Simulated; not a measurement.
# Pt4Zn2Cd2Rh2P2S2, r2SCAN: a self-consistent calculation at fixed positions

Program: an electronic-structure code (development build), plane waves with its own PAW datasets. The cell is a stack of two films. It was generated, and needn't be a real material.

## Input

Lengths are in Å, energies in eV and positions fractional. Keys for the starting density, mixing and convergence are left out.

```yaml
crystal:
  lattice:
    - [3.185319, -0.001608, 0.000193]
    - [0.853039, 6.827938, 0.012639]
    - [0.000631, 0.01909, 10.357084]
  atoms:
    - { symbol: Pt, position: [0.300265, 0.782686, 0.075273] }
    - { symbol: Pt, position: [0.255371, 0.802286, 0.353939] }
    - { symbol: Pt, position: [0.277002, 0.335896, 0.073192] }
    - { symbol: Pt, position: [0.235784, 0.338953, 0.333227] }
    - { symbol: Zn, position: [0.720269, 0.572208, 0.216953] }
    - { symbol: Zn, position: [0.769999, 0.550702, 0.486131] }
    - { symbol: Cd, position: [0.711887, 0.074804, 0.208855] }
    - { symbol: Cd, position: [0.717903, 0.069236, 0.503624] }
    - { symbol: Rh, position: [0.571246, 0.535648, 0.844947] }
    - { symbol: Rh, position: [0.821153, 0.095372, 0.715875] }
    - { symbol: P, position: [0.125988, 0.39923, 0.682981] }
    - { symbol: P, position: [0.275639, 0.246518, 0.889202] }
    - { symbol: S, position: [0.423148, 0.834824, 0.678317] }
    - { symbol: S, position: [0.929954, 0.817456, 0.908423] }
kpoints:
  mp_grid: { grid: [6, 3, 2], shift: [0.0, 0.5, 0.5] }
magnetization:
  spin_polarized: false
scf:
  occupations: { method: fermi_dirac }
  lower_state_search: "off"
hamiltonian:
  pseudopotentials: { kind: paw }
  xc: r2scan
basis:
  ecutwfc: 500
```

## Result

- Free energy: -89494.9872 eV per cell, -6392.4991 eV per atom (its zero depends on the PAW datasets)
- Energy extrapolated to zero smearing: -89494.8774 eV per cell
- Valence electrons: 192
- k-points at the start of the run: 18
- Spin: not polarised

Electrons near each atom are the smooth valence density's integral over a sphere (radii in Å: Pt 1.40, Zn 1.40, Cd 1.40, Rh 1.40, P 1.39, S 1.32). The spheres may overlap, only waves up to 11 Å⁻¹ are summed, and the values aren't ionic charges.

| Atom | Electrons |
|---|---|
| Pt 1 | 17.29 |
| Pt 2 | 17.01 |
| Pt 3 | 17.41 |
| Pt 4 | 17.16 |
| Zn 5 | 11.77 |
| Zn 6 | 11.28 |
| Cd 7 | 18.96 |
| Cd 8 | 19.07 |
| Rh 9 | 16.37 |
| Rh 10 | 16.64 |
| P 11 | 4.66 |
| P 12 | 5.43 |
| S 13 | 5.35 |
| S 14 | 5.65 |

Long-wave Fourier components of the smooth valence density, as its integral over the cell times exp(-iG·r), in electrons:

| h k l | d, Å | Re | Im |
|---|---|---|---|
| 0 0 1 | 10.357 | -2.19 | -30.0 |
| 0 1 0 | 6.828 | 3.30 | -6.90 |
| 0 1 1 | 5.710 | -13.5 | 6.95 |
| 0 1 -1 | 5.691 | -18.3 | 4.49 |
| 0 0 2 | 5.178 | -11.7 | 0.48 |
| 0 1 2 | 4.133 | -11.8 | -11.8 |
| 0 1 -2 | 4.119 | 5.17 | 26.6 |
| 0 0 3 | 3.452 | -11.8 | -15.5 |
| 0 2 0 | 3.414 | 8.83 | -10.5 |
| 0 2 1 | 3.246 | -4.38 | 29.6 |
| 0 2 -1 | 3.239 | -29.6 | -0.08 |
| 1 0 0 | 3.161 | -15.6 | 10.9 |
| 0 1 3 | 3.086 | 5.43 | 0.29 |
| 0 1 -3 | 3.076 | 1.83 | 1.86 |

This state isn't known to be the ground state.
